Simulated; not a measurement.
# Au, a composed functional: a self-consistent calculation at fixed positions

Program: an electronic-structure code (development build), plane waves with its own PAW datasets. The system is an isolated atom, molecule or cluster in a periodic box.

## Input

Lengths are in Å, energies in eV and positions fractional. Keys for the starting density, mixing and convergence are left out.

```yaml
crystal:
  lattice:
    - [10.99265, 0.0, 0.0]
    - [0.0, 10.99265, 0.0]
    - [0.0, 0.0, 10.99265]
  atoms:
    - { symbol: Au, position: [0.5, 0.5, 0.5], spin: 1.0 }
kpoints:
  mp_grid: { grid: [1, 1, 1], shift: [0.0, 0.0, 0.0] }
magnetization:
  spin_polarized: true
scf:
  occupations: { method: fermi_dirac, width: 0.098 }
hamiltonian:
  pseudopotentials: { kind: paw }
  xc:
    exchange: { pbe: { weight: 1.0, kappa: 0.862, mu: 0.2343 } }
    correlation: pbesol
basis:
  ecutwfc: 420
```

## Result

- Free energy: -13187.8190 eV per cell, -13187.8190 eV per atom (its zero depends on the PAW datasets)
- Energy extrapolated to zero smearing: -13187.8016 eV per cell
- Valence electrons: 19
- k-points at the start of the run: 1
- Spin: collinear
- Total spin moment of the cell: about 0.9 μB

Electrons near each atom are the smooth valence density's integral over a sphere (radii in Å: Au 1.40). The spheres may overlap, only waves up to 11 Å⁻¹ are summed, and the values aren't ionic charges. The spin moments are the program's own, from other spheres that don't overlap.

| Atom | Electrons | Spin moment, μB |
|---|---|---|
| Au 1 | 17.55 | 0.92 |

Long-wave Fourier components of the smooth valence density, as its integral over the cell times exp(-iG·r), in electrons:

| h k l | d, Å | Re | Im |
|---|---|---|---|
| 0 0 1 | 10.993 | -18.3 | 0.00 |
| 0 1 0 | 10.993 | -18.3 | 0.00 |
| 1 0 0 | 10.993 | -18.3 | 0.00 |
| 0 1 1 | 7.773 | 17.6 | 0.00 |
| 0 1 -1 | 7.773 | 17.6 | 0.00 |
| 1 0 1 | 7.773 | 17.6 | 0.00 |
| 1 0 -1 | 7.773 | 17.6 | 0.00 |
| 1 1 0 | 7.773 | 17.6 | 0.00 |
| 1 -1 0 | 7.773 | 17.6 | 0.00 |
| 1 1 1 | 6.347 | -16.9 | 0.00 |
| 1 1 -1 | 6.347 | -16.9 | 0.00 |
| 1 -1 1 | 6.347 | -16.9 | 0.00 |
| 1 -1 -1 | 6.347 | -16.9 | 0.00 |
| 0 0 2 | 5.496 | 16.3 | 0.00 |

This state isn't known to be the ground state.
